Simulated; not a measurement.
# CoCl2O2H4Cu5V, a composed functional: a self-consistent calculation at fixed positions

Program: an electronic-structure code (development build), plane waves with its own PAW datasets. The cell is a stack of two films. It was generated, and needn't be a real material.

## Input

Lengths are in Å, energies in eV and positions fractional. Keys for the starting density, mixing and convergence are left out.

```yaml
crystal:
  lattice:
    - [3.761016, 0.042037, -0.073196]
    - [0.305805, 5.318598, -0.017679]
    - [-0.201152, -0.024813, 10.114309]
  atoms:
    - { symbol: Co, position: [0.272238, 0.393654, 0.4991] }
    - { symbol: Cl, position: [0.610118, 0.738414, 0.069982] }
    - { symbol: Cl, position: [0.81309, 0.196704, 0.368424] }
    - { symbol: O, position: [0.243077, 0.660113, 0.362256] }
    - { symbol: O, position: [0.15598, 0.302523, 0.070497] }
    - { symbol: H, position: [0.039208, 0.818335, 0.357658] }
    - { symbol: H, position: [0.397353, 0.682948, 0.280702] }
    - { symbol: H, position: [0.354452, 0.157014, 0.071417] }
    - { symbol: H, position: [0.984782, 0.268899, 0.145521] }
    - { symbol: Cu, position: [0.538878, 0.114287, 0.928508] }
    - { symbol: Cu, position: [0.544548, 0.610969, 0.793601] }
    - { symbol: V, position: [0.528662, 0.117594, 0.659483] }
    - { symbol: Cu, position: [0.032595, 0.604573, 0.654086] }
    - { symbol: Cu, position: [0.047036, 0.355169, 0.861811] }
    - { symbol: Cu, position: [0.030165, 0.858995, 0.861598] }
kpoints:
  mp_grid: { grid: [5, 4, 2], shift: [0.5, 0.0, 0.5] }
magnetization:
  spin_polarized: false
scf:
  occupations: { method: fermi_dirac }
  lower_state_search: "off"
hamiltonian:
  pseudopotentials: { kind: paw }
  xc: { exchange: r2scan, correlation: pbe }
basis:
  ecutwfc: 500
```

## Result

- Free energy: -44563.9151 eV per cell, -2970.9277 eV per atom (its zero depends on the PAW datasets)
- Energy extrapolated to zero smearing: -44563.7956 eV per cell
- Valence electrons: 155
- k-points at the start of the run: 20
- Spin: not polarised

Electrons near each atom are the smooth valence density's integral over a sphere (radii in Å: Co 1.39, Cl 1.28, O 0.95, H 0.66, Cu 1.40, V 1.40). The spheres may overlap, only waves up to 11 Å⁻¹ are summed, and the values aren't ionic charges.

| Atom | Electrons |
|---|---|
| Co 1 | 16.72 |
| Cl 2 | 6.21 |
| Cl 3 | 6.23 |
| O 4 | 5.90 |
| O 5 | 5.91 |
| H 6 | 0.76 |
| H 7 | 0.87 |
| H 8 | 0.94 |
| H 9 | 0.86 |
| Cu 10 | 18.81 |
| Cu 11 | 18.75 |
| V 12 | 11.66 |
| Cu 13 | 18.77 |
| Cu 14 | 18.76 |
| Cu 15 | 18.63 |

Long-wave Fourier components of the smooth valence density, as its integral over the cell times exp(-iG·r), in electrons:

| h k l | d, Å | Re | Im |
|---|---|---|---|
| 0 0 1 | 10.108 | 15.6 | 62.2 |
| 0 1 0 | 5.315 | -20.5 | -7.00 |
| 0 0 2 | 5.054 | -0.38 | 32.5 |
| 0 1 -1 | 4.712 | 29.9 | 8.54 |
| 0 1 1 | 4.696 | 14.4 | -10.2 |
| 1 0 0 | 3.750 | 6.07 | -17.8 |
| 0 1 -2 | 3.670 | 3.32 | -34.7 |
| 0 1 2 | 3.655 | 12.4 | -16.5 |
| 1 0 -1 | 3.562 | -1.22 | 7.60 |
| 1 0 1 | 3.472 | -2.98 | 18.7 |
| 0 0 3 | 3.369 | -14.0 | 10.4 |
| 1 1 0 | 3.168 | -21.3 | 27.9 |
| 1 0 -2 | 3.070 | -5.96 | -18.1 |
| 1 1 -1 | 3.054 | 6.52 | -6.73 |

This state isn't known to be the ground state.
